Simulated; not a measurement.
# Se8Os4Zn2Cs2, r2SCAN +U: a self-consistent calculation at fixed positions

Program: an electronic-structure code (development build), plane waves with its own PAW datasets. The cell is a known structure type with other elements put in, at an estimated volume. It was generated, and needn't be a real material.

## Input

Lengths are in Å, energies in eV and positions fractional. Keys for the starting density, mixing and convergence are left out.

```yaml
crystal:
  lattice:
    - [3.96773, 0.0, 0.0]
    - [1.983865, -6.890236, 0.0]
    - [0.0, 0.0, -13.692092]
  atoms:
    - { symbol: Se, position: [0.25978, 0.48044, 0.39159] }
    - { symbol: Se, position: [0.74022, 0.51956, 0.89159] }
    - { symbol: Se, position: [0.74022, 0.51956, 0.60841] }
    - { symbol: Se, position: [0.25978, 0.48044, 0.10841] }
    - { symbol: Os, position: [0.36592, 0.26816, 0.93875] }
    - { symbol: Os, position: [0.63408, 0.73184, 0.43875] }
    - { symbol: Os, position: [0.63408, 0.73184, 0.06125] }
    - { symbol: Os, position: [0.36592, 0.26816, 0.56125] }
    - { symbol: Zn, position: [0.83369, 0.33262, 0.75] }
    - { symbol: Zn, position: [0.16631, 0.66738, 0.25] }
    - { symbol: Se, position: [0.42192, 0.15616, 0.75] }
    - { symbol: Se, position: [0.57808, 0.84384, 0.25] }
    - { symbol: Cs, position: [0.1072, 0.7856, 0.75] }
    - { symbol: Cs, position: [0.8928, 0.2144, 0.25] }
    - { symbol: Se, position: [0.0, 0.0, 0.0] }
    - { symbol: Se, position: [0.0, 0.0, 0.5] }
kpoints:
  mp_grid: { grid: [5, 3, 2], shift: [0.5, 0.5, 0.5] }
magnetization:
  spin_polarized: false
scf:
  occupations: { method: cold, width: 0.113 }
  lower_state_search: "off"
hamiltonian:
  pseudopotentials: { kind: paw }
  xc: r2scan
  hubbard:
    projectors: all-electron-ortho-atomic
    sites: [{ species: Os, l: d, u_eff: 3.99 }]
basis:
  ecutwfc: 500
```

## Result

- Free energy: -107424.9851 eV per cell, -6714.0616 eV per atom (its zero depends on the PAW datasets)
- Energy extrapolated to zero smearing: -107424.9785 eV per cell
- Valence electrons: 234
- k-points at the start of the run: 8
- Spin: not polarised

Electrons near each atom are the smooth valence density's integral over a sphere (radii in Å: Se 1.40, Os 1.40, Zn 1.40, Cs 1.40). The spheres may overlap, only waves up to 11 Å⁻¹ are summed, and the values aren't ionic charges.

| Atom | Electrons |
|---|---|
| Se 1 | 15.15 |
| Se 2 | 15.15 |
| Se 3 | 15.15 |
| Se 4 | 15.15 |
| Os 5 | 14.41 |
| Os 6 | 14.41 |
| Os 7 | 14.41 |
| Os 8 | 14.41 |
| Zn 9 | 11.65 |
| Zn 10 | 11.65 |
| Se 11 | 15.28 |
| Se 12 | 15.28 |
| Cs 13 | 6.77 |
| Cs 14 | 6.77 |
| Se 15 | 14.89 |
| Se 16 | 14.89 |

Eigenvalues of the Hubbard occupation matrices (for one spin):

- Os 5 5d: 0.30 0.32 0.92 0.97 0.98
- Os 6 5d: 0.30 0.32 0.92 0.97 0.98
- Os 7 5d: 0.30 0.32 0.92 0.97 0.98
- Os 8 5d: 0.30 0.32 0.92 0.97 0.98

Long-wave Fourier components of the smooth valence density, as its integral over the cell times exp(-iG·r), in electrons:

| h k l | d, Å | Re | Im |
|---|---|---|---|
| 0 1 0 | 6.890 | -26.9 | 0.00 |
| 0 0 2 | 6.846 | 17.0 | 0.00 |
| 0 1 1 | 6.155 | 45.8 | 0.00 |
| 0 1 -1 | 6.155 | -45.8 | 0.00 |
| 0 1 2 | 4.856 | 4.33 | 0.00 |
| 0 1 -2 | 4.856 | 4.33 | 0.00 |
| 1 0 0 | 3.813 | -13.3 | 0.00 |
| 1 1 0 | 3.813 | -13.3 | 0.00 |
| 0 1 3 | 3.805 | 6.44 | 0.00 |
| 0 1 -3 | 3.805 | -6.44 | 0.00 |
| 1 0 1 | 3.673 | -17.9 | 0.00 |
| 1 0 -1 | 3.673 | 17.9 | 0.00 |
| 1 1 1 | 3.673 | 17.9 | 0.00 |
| 1 1 -1 | 3.673 | -17.9 | 0.00 |

This state isn't known to be the ground state.
